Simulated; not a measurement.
# Lu2Co4, PBE: a self-consistent calculation at fixed positions

Program: an electronic-structure code (development build), plane waves with its own PAW datasets. The cell is disordered. It was generated, and needn't be a real material.

## Input

Lengths are in Å, energies in eV and positions fractional. Keys for the starting density, mixing and convergence are left out.

```yaml
crystal:
  lattice:
    - [5.205389, 0.393434, 0.946893]
    - [1.16036, 3.918644, 0.11198]
    - [-0.117916, 0.073643, 5.059735]
  atoms:
    - { symbol: Lu, position: [0.932064, 0.327975, 0.042249] }
    - { symbol: Lu, position: [0.477402, 0.831722, 0.821396] }
    - { symbol: Co, position: [0.224232, 0.118915, 0.424751] }
    - { symbol: Co, position: [0.990683, 0.815965, 0.695515] }
    - { symbol: Co, position: [0.418204, 0.533663, 0.294609] }
    - { symbol: Co, position: [0.6986, 0.925018, 0.329114] }
kpoints:
  mp_grid: { grid: [4, 5, 4], shift: [0.5, 0.5, 0.5] }
magnetization:
  spin_polarized: false
scf:
  occupations: { method: cold, width: 0.2249 }
  lower_state_search: "off"
hamiltonian:
  pseudopotentials: { kind: paw }
  xc: pbe
basis:
  ecutwfc: 420
```

## Result

- Free energy: -49966.8513 eV per cell, -8327.8086 eV per atom (its zero depends on the PAW datasets)
- Energy extrapolated to zero smearing: -49966.8568 eV per cell
- Valence electrons: 118
- k-points at the start of the run: 40
- Spin: not polarised

Electrons near each atom are the smooth valence density's integral over a sphere (radii in Å: Lu 1.40, Co 1.39). The spheres may overlap, only waves up to 11 Å⁻¹ are summed, and the values aren't ionic charges.

| Atom | Electrons |
|---|---|
| Lu 1 | 23.24 |
| Lu 2 | 23.11 |
| Co 3 | 16.90 |
| Co 4 | 16.70 |
| Co 5 | 16.77 |
| Co 6 | 16.74 |

Long-wave Fourier components of the smooth valence density, as the integral over the cell of the density times exp(-iG·r), in electrons:

| h k l | d, Å | Re | Im |
|---|---|---|---|
| 0 0 1 | 4.998 | -0.05 | -6.85 |
| 1 0 0 | 4.902 | -2.09 | -1.26 |
| 0 1 0 | 3.822 | 15.1 | 12.4 |
| 1 0 1 | 3.806 | 10.1 | 20.1 |
| 1 1 0 | 3.718 | -7.62 | -21.8 |
| 1 0 -1 | 3.257 | 4.62 | 7.43 |
| 1 1 1 | 3.129 | 7.48 | -25.7 |
| 0 1 -1 | 3.070 | 8.76 | -20.4 |
| 0 1 1 | 3.003 | -40.7 | 4.54 |
| 1 1 -1 | 2.856 | -3.20 | -21.0 |
| 1 -1 0 | 2.601 | 2.78 | 23.7 |
| 2 1 0 | 2.504 | -10.8 | -2.35 |
| 0 0 2 | 2.499 | -14.2 | 21.5 |
| 2 0 0 | 2.451 | 21.6 | 16.1 |

This state isn't known to be the ground state. Spin polarisation was switched off, and a magnetic state may lie much lower.
